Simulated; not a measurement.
# O7NaRbCd, PBE: a self-consistent calculation at fixed positions

Program: an electronic-structure code (development build), plane waves with its own PAW datasets. The cell is a crystal's, with a point defect. It was generated, and needn't be a real material.

## Input

Lengths are in Å, energies in eV and positions fractional. Keys for the starting density, mixing and convergence are left out.

```yaml
crystal:
  lattice:
    - [0.02434, 3.99306, 3.957333]
    - [3.805388, 0.092052, 3.889621]
    - [4.110687, 4.230646, -0.213247]
  atoms:
    - { symbol: O, position: [0.777501, 0.233664, 0.219689] }
    - { symbol: O, position: [0.213742, 0.800512, 0.287775] }
    - { symbol: O, position: [0.23567, 0.811991, 0.741072] }
    - { symbol: O, position: [0.731473, 0.292314, 0.725172] }
    - { symbol: O, position: [0.287888, 0.248254, 0.711087] }
    - { symbol: O, position: [0.800765, 0.711531, 0.268807] }
    - { symbol: Na, position: [0.522838, 0.503084, 0.498244] }
    - { symbol: O, position: [0.982749, 0.993577, 0.017124] }
    - { symbol: Rb, position: [0.228852, 0.251204, 0.268503] }
    - { symbol: Cd, position: [0.723471, 0.759323, 0.75983] }
kpoints:
  mp_grid: { grid: [4, 4, 4], shift: [0.0, 0.0, 0.5] }
magnetization:
  spin_polarized: false
scf:
  occupations: { method: fermi_dirac }
  lower_state_search: "off"
hamiltonian:
  pseudopotentials: { kind: paw }
  xc: pbe
basis:
  ecutwfc: 420
```

## Result

- Free energy: -16955.5969 eV per cell, -1695.5597 eV per atom (its zero depends on the PAW datasets)
- Energy extrapolated to zero smearing: -16955.3758 eV per cell
- Valence electrons: 80
- k-points at the start of the run: 32
- Spin: not polarised

Electrons near each atom are the smooth valence density's integral over a sphere (radii in Å: O 0.95, Na 1.40, Rb 1.40, Cd 1.40). The spheres may overlap, only waves up to 11 Å⁻¹ are summed, and the values aren't ionic charges.

| Atom | Electrons |
|---|---|
| O 1 | 5.32 |
| O 2 | 5.28 |
| O 3 | 5.30 |
| O 4 | 5.34 |
| O 5 | 5.30 |
| O 6 | 5.33 |
| Na 7 | 9.73 |
| O 8 | 5.12 |
| Rb 9 | 7.61 |
| Cd 10 | 18.25 |

Long-wave Fourier components of the smooth valence density, as its integral over the cell times exp(-iG·r), in electrons:

| h k l | d, Å | Re | Im |
|---|---|---|---|
| 0 0 1 | 4.926 | -5.76 | 9.67 |
| 1 1 1 | 4.590 | -0.55 | -8.62 |
| 1 0 0 | 4.555 | -2.16 | 11.4 |
| 0 1 0 | 4.446 | -0.18 | 9.70 |
| 1 0 1 | 4.054 | 0.60 | -5.33 |
| 1 1 0 | 4.021 | 0.76 | -4.39 |
| 0 1 1 | 3.929 | 0.77 | 1.04 |
| 1 1 2 | 2.942 | 19.9 | -0.91 |
| 1 0 -1 | 2.911 | 19.0 | 9.73 |
| 0 1 -1 | 2.901 | 19.3 | 0.19 |
| 2 1 1 | 2.811 | 18.6 | 3.95 |
| 1 2 1 | 2.719 | 18.0 | -3.16 |
| 1 -1 0 | 2.715 | 18.5 | -4.76 |
| 1 0 2 | 2.532 | -2.03 | -7.62 |

This state isn't known to be the ground state.
